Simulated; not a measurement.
# V2Sr6N6C, r2SCAN: a self-consistent calculation at fixed positions

Program: an electronic-structure code (development build), plane waves with its own PAW datasets. The cell is a crystal's, with a point defect. It was generated, and needn't be a real material.

## Input

Lengths are in Å, energies in eV and positions fractional. Keys for the starting density, mixing and convergence are left out.

```yaml
crystal:
  lattice:
    - [7.26211, -0.165234, -0.229286]
    - [-0.124571, 5.201086, -0.019589]
    - [1.176148, -0.057389, 6.877318]
  atoms:
    - { symbol: V, position: [0.806062, 0.251738, 0.303099] }
    - { symbol: V, position: [0.196959, 0.742301, 0.693774] }
    - { symbol: Sr, position: [0.385208, 0.243846, 0.891555] }
    - { symbol: Sr, position: [0.608384, 0.741176, 0.110238] }
    - { symbol: Sr, position: [0.902645, 0.244337, 0.828315] }
    - { symbol: Sr, position: [0.101594, 0.749588, 0.170405] }
    - { symbol: Sr, position: [0.332858, 0.259471, 0.397946] }
    - { symbol: Sr, position: [0.673966, 0.750875, 0.591341] }
    - { symbol: "N", position: [0.625615, 0.247748, 0.126753] }
    - { symbol: "N", position: [0.371532, 0.747328, 0.872553] }
    - { symbol: "N", position: [0.316689, 0.746024, 0.433565] }
    - { symbol: "N", position: [0.676845, 0.242451, 0.568893] }
    - { symbol: "N", position: [0.932108, 0.748768, 0.818327] }
    - { symbol: "N", position: [0.06837, 0.25363, 0.18372] }
    - { symbol: C, position: [0.03327, 0.947961, 0.502139] }
kpoints:
  mp_grid: { grid: [3, 4, 3], shift: [0.5, 0.5, 0.5] }
magnetization:
  spin_polarized: false
scf:
  occupations: { method: cold, width: 0.0714 }
  lower_state_search: "off"
hamiltonian:
  pseudopotentials: { kind: paw }
  xc: r2scan
total_charge: -1
basis:
  ecutwfc: 500
```

## Result

- Free energy: -29723.4036 eV per cell, -1981.5602 eV per atom (its zero depends on the PAW datasets)
- Energy extrapolated to zero smearing: -29723.4013 eV per cell
- Valence electrons: 121
- k-points at the start of the run: 18
- Spin: not polarised

Electrons near each atom are the smooth valence density's integral over a sphere (radii in Å: V 1.40, Sr 1.40, N 1.02, C 1.06). The spheres may overlap, only waves up to 11 Å⁻¹ are summed, and the values aren't ionic charges.

| Atom | Electrons |
|---|---|
| V 1 | 12.68 |
| V 2 | 12.89 |
| Sr 3 | 8.17 |
| Sr 4 | 8.17 |
| Sr 5 | 8.18 |
| Sr 6 | 8.23 |
| Sr 7 | 8.20 |
| Sr 8 | 8.18 |
| N 9 | 4.86 |
| N 10 | 4.87 |
| N 11 | 4.80 |
| N 12 | 4.78 |
| N 13 | 4.75 |
| N 14 | 4.77 |
| C 15 | 3.38 |

Long-wave Fourier components of the smooth valence density, as its integral over the cell times exp(-iG·r), in electrons:

| h k l | d, Å | Re | Im |
|---|---|---|---|
| 1 0 0 | 7.191 | 2.40 | -1.26 |
| 0 0 1 | 6.911 | -2.69 | -0.46 |
| 1 0 1 | 5.363 | 7.81 | 0.69 |
| 0 1 0 | 5.197 | 2.24 | 1.06 |
| 1 0 -1 | 4.673 | -8.70 | -0.04 |
| 1 -1 0 | 4.304 | -14.6 | -0.74 |
| 0 1 -1 | 4.173 | 14.7 | -2.00 |
| 0 1 1 | 4.134 | -19.7 | -0.76 |
| 1 1 0 | 4.125 | 20.3 | 1.30 |
| 1 -1 1 | 3.811 | 5.31 | 0.58 |
| 1 1 1 | 3.658 | -11.3 | -1.42 |
| 2 0 0 | 3.596 | -12.5 | -0.88 |
| 1 -1 -1 | 3.515 | -1.90 | 1.22 |
| 0 0 2 | 3.455 | -11.6 | -0.21 |

This state isn't known to be the ground state.
